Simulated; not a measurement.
# Ir2Ti6, PBE: a self-consistent calculation at fixed positions

Program: an electronic-structure code (development build), plane waves with its own PAW datasets. The cell is disordered. It was generated, and needn't be a real material.

## Input

Lengths are in Å, energies in eV and positions fractional. Keys for the starting density, mixing and convergence are left out.

```yaml
crystal:
  lattice:
    - [4.472326, -0.556077, -0.675678]
    - [-0.512672, 4.616306, -0.409695]
    - [1.27847, 0.229464, 5.959049]
  atoms:
    - { symbol: Ir, position: [0.015664, 0.520404, 0.695153] }
    - { symbol: Ir, position: [0.478426, 0.228796, 0.572617] }
    - { symbol: Ti, position: [0.506077, 0.624847, 0.878972] }
    - { symbol: Ti, position: [0.933978, 0.988571, 0.562653] }
    - { symbol: Ti, position: [0.488717, 0.673611, 0.369997] }
    - { symbol: Ti, position: [0.067425, 0.155781, 0.955843] }
    - { symbol: Ti, position: [0.958163, 0.484174, 0.292012] }
    - { symbol: Ti, position: [0.536528, 0.103102, 0.12778] }
kpoints:
  mp_grid: { grid: [4, 4, 3], shift: [0.5, 0.5, 0.5] }
magnetization:
  spin_polarized: false
scf:
  occupations: { method: fermi_dirac }
  lower_state_search: "off"
hamiltonian:
  pseudopotentials: { kind: paw }
  xc: pbe
basis:
  ecutwfc: 420
```

## Result

- Free energy: -38867.2372 eV per cell, -4858.4047 eV per atom (its zero depends on the PAW datasets)
- Energy extrapolated to zero smearing: -38867.0701 eV per cell
- Valence electrons: 106
- k-points at the start of the run: 24
- Spin: not polarised

Electrons near each atom are the smooth valence density's integral over a sphere (radii in Å: Ir 1.40, Ti 1.40). The spheres may overlap, only waves up to 11 Å⁻¹ are summed, and the values aren't ionic charges.

| Atom | Electrons |
|---|---|
| Ir 1 | 16.41 |
| Ir 2 | 16.30 |
| Ti 3 | 11.21 |
| Ti 4 | 11.51 |
| Ti 5 | 11.40 |
| Ti 6 | 11.30 |
| Ti 7 | 11.36 |
| Ti 8 | 11.24 |

Long-wave Fourier components of the smooth valence density, as the integral over the cell of the density times exp(-iG·r), in electrons:

| h k l | d, Å | Re | Im |
|---|---|---|---|
| 0 0 1 | 6.078 | -12.9 | 9.27 |
| 0 1 0 | 4.545 | -9.71 | -10.3 |
| 1 0 0 | 4.446 | -1.62 | 1.13 |
| 0 1 -1 | 3.751 | 2.23 | 2.37 |
| 1 0 1 | 3.662 | 2.97 | 6.14 |
| 1 -1 0 | 3.581 | -3.02 | 3.82 |
| 0 1 1 | 3.538 | 6.61 | -5.11 |
| 1 0 -1 | 3.519 | -5.61 | -12.3 |
| 1 -1 1 | 3.202 | 3.20 | 17.0 |
| 0 0 2 | 3.039 | 3.15 | -4.65 |
| 1 -1 -1 | 2.981 | 1.22 | -0.63 |
| 1 1 0 | 2.886 | -7.00 | -0.51 |
| 1 1 -1 | 2.619 | 4.41 | -15.6 |
| 0 1 -2 | 2.601 | 36.7 | 4.56 |

This state isn't known to be the ground state.
